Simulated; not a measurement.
# Y2K2S4, r2SCAN: a self-consistent calculation at fixed positions

Program: an electronic-structure code (development build), plane waves with its own PAW datasets. The cell is strained, with displaced atoms. It was generated, and needn't be a real material. It carries a charge of -2 e.

## Input

Lengths are in Å, energies in eV and positions fractional. Keys for the starting density, mixing and convergence are left out.

```yaml
crystal:
  lattice:
    - [5.871922, 3.428288, -0.036045]
    - [-1.953274, 3.421303, 0.010054]
    - [-0.043825, -2.28511, 7.150577]
  atoms:
    - { symbol: "Y", position: [0.220674, 0.808155, 0.488323] }
    - { symbol: "Y", position: [0.758713, 0.220885, 0.49746] }
    - { symbol: K, position: [0.960449, 0.009189, 0.016493] }
    - { symbol: K, position: [0.52703, 0.485755, 0.029303] }
    - { symbol: S, position: [0.089868, 0.33699, 0.713347] }
    - { symbol: S, position: [0.60893, 0.790665, 0.688346] }
    - { symbol: S, position: [0.383937, 0.174071, 0.293359] }
    - { symbol: S, position: [0.853501, 0.620811, 0.291624] }
kpoints:
  mp_grid: { grid: [3, 5, 3], shift: [0.0, 0.0, 0.5] }
magnetization:
  spin_polarized: false
scf:
  occupations: { method: fermi_dirac }
  lower_state_search: "off"
hamiltonian:
  pseudopotentials: { kind: paw }
  xc: r2scan
total_charge: -2
basis:
  ecutwfc: 500
```

## Result

- Free energy: -14425.3633 eV per cell, -1803.1704 eV per atom (its zero depends on the PAW datasets)
- Energy extrapolated to zero smearing: -14425.3092 eV per cell
- Valence electrons: 66
- k-points at the start of the run: 23
- Spin: not polarised

Electrons near each atom are the smooth valence density's integral over a sphere (radii in Å: Y 1.40, K 1.40, S 1.32). The spheres may overlap, only waves up to 11 Å⁻¹ are summed, and the values aren't ionic charges.

| Atom | Electrons |
|---|---|
| Y 1 | 9.07 |
| Y 2 | 9.21 |
| K 3 | 7.96 |
| K 4 | 8.00 |
| S 5 | 5.57 |
| S 6 | 5.53 |
| S 7 | 5.54 |
| S 8 | 5.66 |

Long-wave Fourier components of the smooth valence density, as the integral over the cell of the density times exp(-iG·r), in electrons:

| h k l | d, Å | Re | Im |
|---|---|---|---|
| 0 0 1 | 7.149 | -9.23 | -3.25 |
| 1 0 0 | 6.704 | 1.70 | 4.54 |
| 1 0 -1 | 5.356 | -1.57 | 0.49 |
| 1 0 1 | 4.528 | -1.04 | 3.38 |
| 0 1 0 | 3.803 | 1.65 | -1.60 |
| 0 1 -1 | 3.793 | -2.46 | -1.12 |
| 0 0 2 | 3.575 | 11.8 | -2.59 |
| 1 0 -2 | 3.398 | -0.47 | 0.72 |
| 1 1 -1 | 3.381 | -1.41 | 3.18 |
| 1 -1 0 | 3.358 | 2.39 | -1.60 |
| 2 0 0 | 3.352 | 0.17 | -0.45 |
| 1 1 0 | 3.260 | 10.9 | -2.35 |
| 2 0 -1 | 3.251 | 9.21 | 1.02 |
| 1 -1 1 | 3.227 | 8.18 | 0.87 |

This state isn't known to be the ground state.
